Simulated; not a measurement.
# In4H4, B3LYP: a self-consistent calculation at fixed positions

Program: an electronic-structure code (development build), plane waves with its own PAW datasets. The cell is a known structure type with other elements put in, at an estimated volume. It was generated, and needn't be a real material.

## Input

Lengths are in Å, energies in eV and positions fractional. Keys for the starting density, mixing and convergence are left out.

```yaml
crystal:
  lattice:
    - [7.321752, 0.0, 0.0]
    - [0.0, 3.550584, 0.0]
    - [0.0, 0.0, 5.285728]
  atoms:
    - { symbol: In, position: [0.028, 0.25, 0.611] }
    - { symbol: In, position: [0.472, 0.75, 0.111] }
    - { symbol: In, position: [0.528, 0.25, 0.889] }
    - { symbol: In, position: [0.972, 0.75, 0.389] }
    - { symbol: H, position: [0.18, 0.25, 0.125] }
    - { symbol: H, position: [0.32, 0.75, 0.625] }
    - { symbol: H, position: [0.68, 0.25, 0.375] }
    - { symbol: H, position: [0.82, 0.75, 0.875] }
kpoints:
  mp_grid: { grid: [2, 3, 2], shift: [0, 0, 0] }
magnetization:
  spin_polarized: false
scf:
  occupations: { method: fermi_dirac }
hamiltonian:
  pseudopotentials: { kind: paw }
  xc: b3lyp
basis:
  ecutwfc: 420
```

## Result

The hybrid ran on the mesh above. Its free energy and density were then corrected to a 3×5×4 mesh, by adding the change that a BLYP run showed between the two meshes.

- Free energy: -22494.8327 eV per cell, -2811.8541 eV per atom (its zero depends on the PAW datasets)
- Valence electrons: 56
- k-points at the start of the run: 8
- Spin: not polarised

Electrons near each atom are the smooth valence density's integral over a sphere (radii in Å: In 1.40, H 0.66). The spheres may overlap, only waves up to 11 Å⁻¹ are summed, and the values aren't ionic charges.

| Atom | Electrons |
|---|---|
| In 1 | 12.08 |
| In 2 | 12.08 |
| In 3 | 12.08 |
| In 4 | 12.08 |
| H 5 | 0.55 |
| H 6 | 0.55 |
| H 7 | 0.55 |
| H 8 | 0.55 |

Long-wave Fourier components of the smooth valence density, as its integral over the cell times exp(-iG·r), in electrons:

| h k l | d, Å | Re | Im |
|---|---|---|---|
| 1 0 1 | 4.286 | -28.0 | 0.00 |
| 1 0 -1 | 4.286 | -28.0 | 0.00 |
| 2 0 0 | 3.661 | 31.0 | 0.00 |
| 2 0 1 | 3.010 | 5.07 | 0.00 |
| 2 0 -1 | 3.010 | -5.07 | 0.00 |
| 0 1 1 | 2.947 | 16.8 | 0.00 |
| 0 1 -1 | 2.947 | -16.8 | 0.00 |
| 1 1 1 | 2.734 | 1.99 | 0.00 |
| 1 1 -1 | 2.734 | 1.99 | 0.00 |
| 1 -1 1 | 2.734 | -1.99 | 0.00 |
| 1 -1 -1 | 2.734 | -1.99 | 0.00 |
| 0 0 2 | 2.643 | 5.03 | 0.00 |
| 2 1 0 | 2.549 | -10.7 | 0.00 |
| 2 -1 0 | 2.549 | 10.7 | 0.00 |

This state isn't known to be the ground state.
